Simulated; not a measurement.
# Ta2LuSi2, r2SCAN: a self-consistent calculation at fixed positions

Program: an electronic-structure code (development build), plane waves with its own PAW datasets. The cell is a known structure type with other elements put in, then strained and with its atoms displaced. It was generated, and needn't be a real material.

## Input

Lengths are in Å, energies in eV and positions fractional. Keys for the starting density, mixing and convergence are left out.

```yaml
crystal:
  lattice:
    - [-0.010308, 4.271974, -0.028655]
    - [4.196095, -0.010308, -0.01268]
    - [2.107626, 2.164127, -4.918299]
  atoms:
    - { symbol: Ta, position: [0.708155, 0.18869, 0.52455] }
    - { symbol: Ta, position: [0.217999, 0.730186, 0.509828] }
    - { symbol: Lu, position: [0.002972, 0.946326, 0.020743] }
    - { symbol: Si, position: [0.340226, 0.404708, 0.29282] }
    - { symbol: Si, position: [0.630326, 0.601321, 0.754612] }
kpoints:
  mp_grid: { grid: [5, 5, 4], shift: [0.5, 0.0, 0.5] }
magnetization:
  spin_polarized: false
scf:
  occupations: { method: fermi_dirac }
  lower_state_search: "off"
hamiltonian:
  pseudopotentials: { kind: paw }
  xc: r2scan
basis:
  ecutwfc: 500
```

## Result

- Free energy: -35909.3263 eV per cell, -7181.8653 eV per atom (its zero depends on the PAW datasets)
- Energy extrapolated to zero smearing: -35909.2762 eV per cell
- Valence electrons: 59
- k-points at the start of the run: 50
- Spin: not polarised

Electrons near each atom are the smooth valence density's integral over a sphere (radii in Å: Ta 1.40, Lu 1.40, Si 1.40). The spheres may overlap, only waves up to 11 Å⁻¹ are summed, and the values aren't ionic charges.

| Atom | Electrons |
|---|---|
| Ta 1 | 11.68 |
| Ta 2 | 11.83 |
| Lu 3 | 22.84 |
| Si 4 | 4.33 |
| Si 5 | 4.13 |

Long-wave Fourier components of the smooth valence density, as its integral over the cell times exp(-iG·r), in electrons:

| h k l | d, Å | Re | Im |
|---|---|---|---|
| 0 0 1 | 4.897 | 0.61 | -0.54 |
| 1 0 1 | 3.935 | 16.3 | -2.78 |
| 1 0 0 | 3.896 | 16.7 | -0.75 |
| 0 1 1 | 3.865 | 15.9 | 4.10 |
| 0 1 0 | 3.849 | 17.4 | 7.10 |
| 1 -1 0 | 3.001 | 5.02 | -5.44 |
| 1 1 1 | 2.986 | 6.83 | -1.92 |
| 1 0 2 | 2.611 | 17.0 | -4.62 |
| 0 1 2 | 2.584 | 17.2 | 0.72 |
| 1 0 -1 | 2.577 | 17.4 | 2.30 |
| 0 1 -1 | 2.569 | 13.1 | 6.35 |
| 1 1 2 | 2.565 | 25.3 | 3.91 |
| 1 -1 1 | 2.565 | 24.4 | -8.63 |
| 1 -1 -1 | 2.553 | 25.0 | -2.74 |

This state isn't known to be the ground state.
